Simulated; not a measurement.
# CN2O2H2, PBE: a self-consistent calculation at fixed positions

Program: an electronic-structure code (development build), plane waves with its own PAW datasets. The system is an isolated atom, molecule or cluster in a periodic box.

## Input

Lengths are in Å, energies in eV and positions fractional. Keys for the starting density, mixing and convergence are left out.

```yaml
crystal:
  lattice:
    - [13.846434, 0.0, 0.0]
    - [0.0, 13.87904, 0.0]
    - [0.0, 0.0, 15.503236]
  atoms:
    - { symbol: C, position: [0.493701986, 0.473788702, 0.558679133] }
    - { symbol: "N", position: [0.569191569, 0.525200753, 0.551040979] }
    - { symbol: O, position: [0.562529527, 0.570203639, 0.472616172] }
    - { symbol: "N", position: [0.471807184, 0.545380047, 0.436584563] }
    - { symbol: O, position: [0.430808431, 0.485395698, 0.496987163] }
    - { symbol: H, position: [0.478646401, 0.429796361, 0.615231255] }
    - { symbol: H, position: [0.489034698, 0.505415357, 0.384768745] }
kpoints:
  mp_grid: { grid: [1, 1, 1], shift: [0.0, 0.0, 0.0] }
magnetization:
  spin_polarized: false
scf:
  occupations: { method: fermi_dirac }
  lower_state_search: "off"
hamiltonian:
  pseudopotentials: { kind: paw }
  xc: pbe
basis:
  ecutwfc: 420
```

## Result

- Free energy: -2178.9528 eV per cell, -311.2790 eV per atom (its zero depends on the PAW datasets)
- Energy extrapolated to zero smearing: -2178.9528 eV per cell
- Valence electrons: 28
- k-points at the start of the run: 1
- Spin: not polarised

Electrons near each atom are the smooth valence density's integral over a sphere (radii in Å: C 1.06, N 1.02, O 0.95, H 0.66). The spheres may overlap, only waves up to 11 Å⁻¹ are summed, and the values aren't ionic charges.

| Atom | Electrons |
|---|---|
| C 1 | 5.36 |
| N 2 | 5.55 |
| O 3 | 5.96 |
| N 4 | 5.62 |
| O 5 | 6.11 |
| H 6 | 0.85 |
| H 7 | 1.01 |

Long-wave Fourier components of the smooth valence density, as its integral over the cell times exp(-iG·r), in electrons:

| h k l | d, Å | Re | Im |
|---|---|---|---|
| 0 0 1 | 15.503 | -26.1 | -0.06 |
| 0 1 0 | 13.879 | -26.4 | 3.29 |
| 1 0 0 | 13.846 | -25.8 | 0.71 |
| 0 1 1 | 10.341 | 25.8 | -3.19 |
| 0 1 -1 | 10.341 | 23.4 | -3.14 |
| 1 0 1 | 10.327 | 23.4 | -0.56 |
| 1 0 -1 | 10.327 | 24.6 | -0.78 |
| 1 1 0 | 9.802 | 23.0 | -3.50 |
| 1 -1 0 | 9.802 | 25.6 | 2.48 |
| 1 1 1 | 8.285 | -21.9 | 3.24 |
| 1 1 -1 | 8.285 | -20.8 | 3.46 |
| 1 -1 1 | 8.285 | -22.2 | -2.36 |
| 1 -1 -1 | 8.285 | -25.7 | -2.46 |
| 0 0 2 | 7.752 | 21.1 | 0.21 |

This state isn't known to be the ground state.
